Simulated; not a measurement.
# U2Se2, PBE: a self-consistent calculation at fixed positions

Program: an electronic-structure code (development build), plane waves with its own PAW datasets. The cell matches entry 9008762 of the Crystallography Open Database, at 1.028 times its volume per atom.

## Input

Lengths are in Å, energies in eV and positions fractional. Keys for the starting density, mixing and convergence are left out.

```yaml
crystal:
  lattice:
    - [2.90135098, 5.80270196, 2.90135098]
    - [2.90135098, 0.0, 2.90135098]
    - [-2.90135098, 0.0, 2.90135098]
  atoms:
    - { symbol: U, position: [0.0, 0.0, 0.0] }
    - { symbol: U, position: [0.5, 0.0, 0.5] }
    - { symbol: Se, position: [0.0, 0.5, 0.5] }
    - { symbol: Se, position: [0.5, 0.5, 0.0] }
kpoints:
  mp_grid: { grid: [3, 5, 5], shift: [0.5, 0.5, 0.0] }
magnetization:
  spin_polarized: true
scf:
  occupations: { method: fermi_dirac }
hamiltonian:
  pseudopotentials: { kind: paw }
  xc: pbe
basis:
  ecutwfc: 420
```

## Result

- Free energy: -39123.3486 eV per cell, -9780.8371 eV per atom (its zero depends on the PAW datasets)
- Energy extrapolated to zero smearing: -39123.1516 eV per cell
- Valence electrons: 60
- k-points at the start of the run: 24
- Spin: collinear
- Total spin moment of the cell: about 5.5 μB

Electrons near each atom are the smooth valence density's integral over a sphere (radii in Å: U 1.40, Se 1.40). The spheres may overlap, only waves up to 11 Å⁻¹ are summed, and the values aren't ionic charges. The spin moments are the program's own, from other spheres that don't overlap.

| Atom | Electrons | Spin moment, μB |
|---|---|---|
| U 1 | 10.91 | 2.29 |
| U 2 | 10.91 | 2.29 |
| Se 3 | 15.27 | -0.03 |
| Se 4 | 15.27 | -0.03 |

Long-wave Fourier components of the smooth valence density, as the integral over the cell of the density times exp(-iG·r), in electrons:

| h k l | d, Å | Re | Im |
|---|---|---|---|
| 0 1 0 | 3.350 | -10.3 | 0.00 |
| 1 0 1 | 3.350 | -10.3 | 0.00 |
| 1 0 -1 | 3.350 | -10.3 | 0.00 |
| 2 1 0 | 3.350 | -10.3 | 0.00 |
| 1 1 1 | 2.901 | 31.7 | 0.00 |
| 1 1 -1 | 2.901 | 31.7 | 0.00 |
| 2 0 0 | 2.901 | 31.7 | 0.00 |
| 2 2 0 | 2.052 | 20.6 | 0.00 |
| 0 0 2 | 2.052 | 20.6 | 0.00 |
| 1 -1 1 | 2.052 | 20.6 | 0.00 |
| 1 -1 -1 | 2.052 | 20.6 | 0.00 |
| 3 1 1 | 2.052 | 20.6 | 0.00 |
| 3 1 -1 | 2.052 | 20.6 | 0.00 |
| 0 1 2 | 1.750 | -11.0 | 0.00 |

This state isn't known to be the ground state. An open f shell has many self-consistent states, and a run often ends in a higher one.
